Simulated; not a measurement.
# Co3Se2Sn2, r2SCAN: a self-consistent calculation at fixed positions

Program: an electronic-structure code (development build), plane waves with its own PAW datasets. The cell is a known structure type with other elements put in, at an estimated volume. It was generated, and needn't be a real material.

## Input

Lengths are in Å, energies in eV and positions fractional. Keys for the starting density, mixing and convergence are left out.

```yaml
crystal:
  lattice:
    - [2.760026, 4.7805, 0.0]
    - [-2.760026, 4.7805, 0.0]
    - [0.0, -3.186997, 4.50865]
  atoms:
    - { symbol: Co, position: [0.0, 0.0, 0.5] }
    - { symbol: Co, position: [0.5, 0.0, 0.5] }
    - { symbol: Co, position: [0.0, 0.5, 0.5] }
    - { symbol: Se, position: [0.283, 0.283, 0.849] }
    - { symbol: Se, position: [0.717, 0.717, 0.151] }
    - { symbol: Sn, position: [0.5, 0.5, 0.5] }
    - { symbol: Sn, position: [0.0, 0.0, 0.0] }
kpoints:
  mp_grid: { grid: [4, 4, 4], shift: [0.0, 0.0, 0.0] }
magnetization:
  spin_polarized: false
scf:
  occupations: { method: fermi_dirac }
  lower_state_search: "off"
hamiltonian:
  pseudopotentials: { kind: paw }
  xc: r2scan
basis:
  ecutwfc: 500
```

## Result

- Free energy: -38428.7975 eV per cell, -5489.8282 eV per atom (its zero depends on the PAW datasets)
- Energy extrapolated to zero smearing: -38428.7157 eV per cell
- Valence electrons: 111
- k-points at the start of the run: 13
- Spin: not polarised

Electrons near each atom are the smooth valence density's integral over a sphere (radii in Å: Co 1.39, Se 1.40, Sn 1.40). The spheres may overlap, only waves up to 11 Å⁻¹ are summed, and the values aren't ionic charges.

| Atom | Electrons |
|---|---|
| Co 1 | 17.00 |
| Co 2 | 17.00 |
| Co 3 | 17.00 |
| Se 4 | 15.40 |
| Se 5 | 15.40 |
| Sn 6 | 12.17 |
| Sn 7 | 12.18 |

Long-wave Fourier components of the smooth valence density, as its integral over the cell times exp(-iG·r), in electrons:

| h k l | d, Å | Re | Im |
|---|---|---|---|
| 0 0 1 | 4.509 | -28.9 | 0.00 |
| 1 0 0 | 4.507 | 9.31 | 0.00 |
| 0 1 0 | 4.507 | 9.31 | 0.00 |
| 1 1 -1 | 4.507 | 9.31 | 0.00 |
| 1 0 -1 | 3.904 | -17.3 | 0.00 |
| 0 1 -1 | 3.904 | -17.3 | 0.00 |
| 1 1 0 | 3.904 | -17.3 | 0.00 |
| 1 0 1 | 2.761 | 16.8 | 0.00 |
| 1 1 -2 | 2.761 | 16.8 | 0.00 |
| 0 1 1 | 2.761 | 16.8 | 0.00 |
| 1 -1 0 | 2.760 | 23.5 | 0.00 |
| 2 1 -1 | 2.760 | 23.5 | 0.00 |
| 1 2 -1 | 2.760 | 23.5 | 0.00 |
| 0 1 -2 | 2.354 | -4.93 | 0.00 |

This state isn't known to be the ground state.
